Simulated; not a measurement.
# Nd2Mg4, PBE: a self-consistent calculation at fixed positions

Program: an electronic-structure code (development build), plane waves with its own PAW datasets. The cell matches entry 1537775 of the Crystallography Open Database, at 1.041 times its volume per atom.

## Input

Lengths are in Å, energies in eV and positions fractional. Keys for the starting density, mixing and convergence are left out.

```yaml
crystal:
  lattice:
    - [0.0, 4.39384116, 4.39384116]
    - [4.39384116, 0.0, 4.39384116]
    - [4.39384116, 4.39384116, 0.0]
  atoms:
    - { symbol: Nd, position: [0.0, 0.0, 0.0], spin: 3.0 }
    - { symbol: Nd, position: [0.25, 0.25, 0.25], spin: 3.0 }
    - { symbol: Mg, position: [0.625, 0.625, 0.625] }
    - { symbol: Mg, position: [0.125, 0.625, 0.625] }
    - { symbol: Mg, position: [0.625, 0.625, 0.125] }
    - { symbol: Mg, position: [0.625, 0.125, 0.625] }
kpoints:
  mp_grid: { grid: [4, 4, 4], shift: [0.0, 0.0, 0.0] }
magnetization:
  spin_polarized: true
scf:
  occupations: { method: fermi_dirac, width: 0.0168 }
hamiltonian:
  pseudopotentials: { kind: paw }
  xc: pbe
basis:
  ecutwfc: 420
```

## Result

- Free energy: -22357.6635 eV per cell, -3726.2773 eV per atom (its zero depends on the PAW datasets)
- Energy extrapolated to zero smearing: -22357.6570 eV per cell
- Valence electrons: 68
- k-points at the start of the run: 36 (the crystal's symmetry wasn't imposed)
- Spin: collinear
- Total spin moment of the cell: about 8.3 μB

Electrons near each atom are the smooth valence density's integral over a sphere (radii in Å: Nd 1.40, Mg 1.40). The spheres may overlap, only waves up to 11 Å⁻¹ are summed, and the values aren't ionic charges. The spin moments are the program's own, from other spheres that don't overlap.

| Atom | Electrons | Spin moment, μB |
|---|---|---|
| Nd 1 | 11.53 | 3.69 |
| Nd 2 | 11.53 | 3.68 |
| Mg 3 | 8.93 | 0.04 |
| Mg 4 | 8.93 | 0.04 |
| Mg 5 | 8.93 | 0.04 |
| Mg 6 | 8.93 | 0.03 |

Long-wave Fourier components of the smooth valence density, as its integral over the cell times exp(-iG·r), in electrons:

| h k l | d, Å | Re | Im |
|---|---|---|---|
| 0 0 1 | 5.074 | -1.82 | 1.83 |
| 0 1 0 | 5.074 | -1.83 | 1.83 |
| 1 0 0 | 5.074 | -1.82 | 1.83 |
| 1 1 1 | 5.074 | -1.82 | -1.83 |
| 0 1 -1 | 3.107 | 13.7 | 0.00 |
| 1 0 -1 | 3.107 | 13.6 | 0.00 |
| 1 1 2 | 3.107 | 13.7 | 0.00 |
| 1 2 1 | 3.107 | 13.7 | 0.00 |
| 1 -1 0 | 3.107 | 13.7 | 0.00 |
| 2 1 1 | 3.107 | 13.7 | 0.00 |
| 0 1 2 | 2.650 | 15.1 | 15.1 |
| 0 2 1 | 2.650 | 15.1 | 15.1 |
| 1 0 2 | 2.650 | 15.1 | 15.1 |
| 1 1 -1 | 2.650 | 15.1 | -15.1 |

This state isn't known to be the ground state. An open f shell has many self-consistent states, and a run often ends in a higher one.
